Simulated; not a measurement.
# Th2Ge2, PBE with spin-orbit coupling: a self-consistent calculation at fixed positions

Program: an electronic-structure code (development build), plane waves with its own PAW datasets. The cell is a known structure type with other elements put in, at an estimated volume. It was generated, and needn't be a real material.

## Input

Lengths are in Å, energies in eV and positions fractional. Keys for the starting density, mixing and convergence are left out.

```yaml
crystal:
  lattice:
    - [4.784743, 0.0, 0.0]
    - [2.392372, -5.704045, 0.0]
    - [0.0, 0.0, -4.271379]
  atoms:
    - { symbol: Th, position: [0.132, 0.736, 0.75] }
    - { symbol: Th, position: [0.868, 0.264, 0.25] }
    - { symbol: Ge, position: [0.422, 0.156, 0.75] }
    - { symbol: Ge, position: [0.578, 0.844, 0.25] }
kpoints:
  mp_grid: { grid: [4, 3, 4], shift: [0.0, 0.0, 0.0] }
magnetization:
  noncollinear: true
  spin_orbit: true
scf:
  occupations: { method: fermi_dirac }
hamiltonian:
  pseudopotentials: { kind: paw_fr }
  xc: pbe
basis:
  ecutwfc: 420
```

## Result

- Free energy: -35206.3954 eV per cell, -8801.5988 eV per atom (its zero depends on the PAW datasets)
- Energy extrapolated to zero smearing: -35206.3434 eV per cell
- Valence electrons: 52
- k-points at the start of the run: 21
- Spin: spinor wavefunctions, with every site's spin moment under 0.01 μB

Electrons near each atom are the smooth valence density's integral over a sphere (radii in Å: Th 1.40, Ge 1.40). The spheres may overlap, only waves up to 11 Å⁻¹ are summed, and the values aren't ionic charges.

| Atom | Electrons |
|---|---|
| Th 1 | 8.41 |
| Th 2 | 8.41 |
| Ge 3 | 12.85 |
| Ge 4 | 12.85 |

Long-wave Fourier components of the smooth valence density, as the integral over the cell of the density times exp(-iG·r), in electrons:

| h k l | d, Å | Re | Im |
|---|---|---|---|
| 0 1 0 | 5.704 | 12.3 | 0.00 |
| 1 0 0 | 4.412 | -11.2 | 0.00 |
| 1 1 0 | 4.412 | -11.2 | 0.00 |
| 0 1 1 | 3.419 | 7.80 | 0.00 |
| 0 1 -1 | 3.419 | -7.80 | 0.00 |
| 1 0 1 | 3.069 | 14.9 | 0.00 |
| 1 0 -1 | 3.069 | -14.9 | 0.00 |
| 1 1 1 | 3.069 | -14.9 | 0.00 |
| 1 1 -1 | 3.069 | 14.9 | 0.00 |
| 1 2 0 | 2.977 | -7.60 | 0.00 |
| 1 -1 0 | 2.977 | -7.60 | 0.00 |
| 0 2 0 | 2.852 | -13.7 | 0.00 |
| 1 2 1 | 2.442 | -19.6 | 0.00 |
| 1 2 -1 | 2.442 | 19.6 | 0.00 |

This state isn't known to be the ground state.
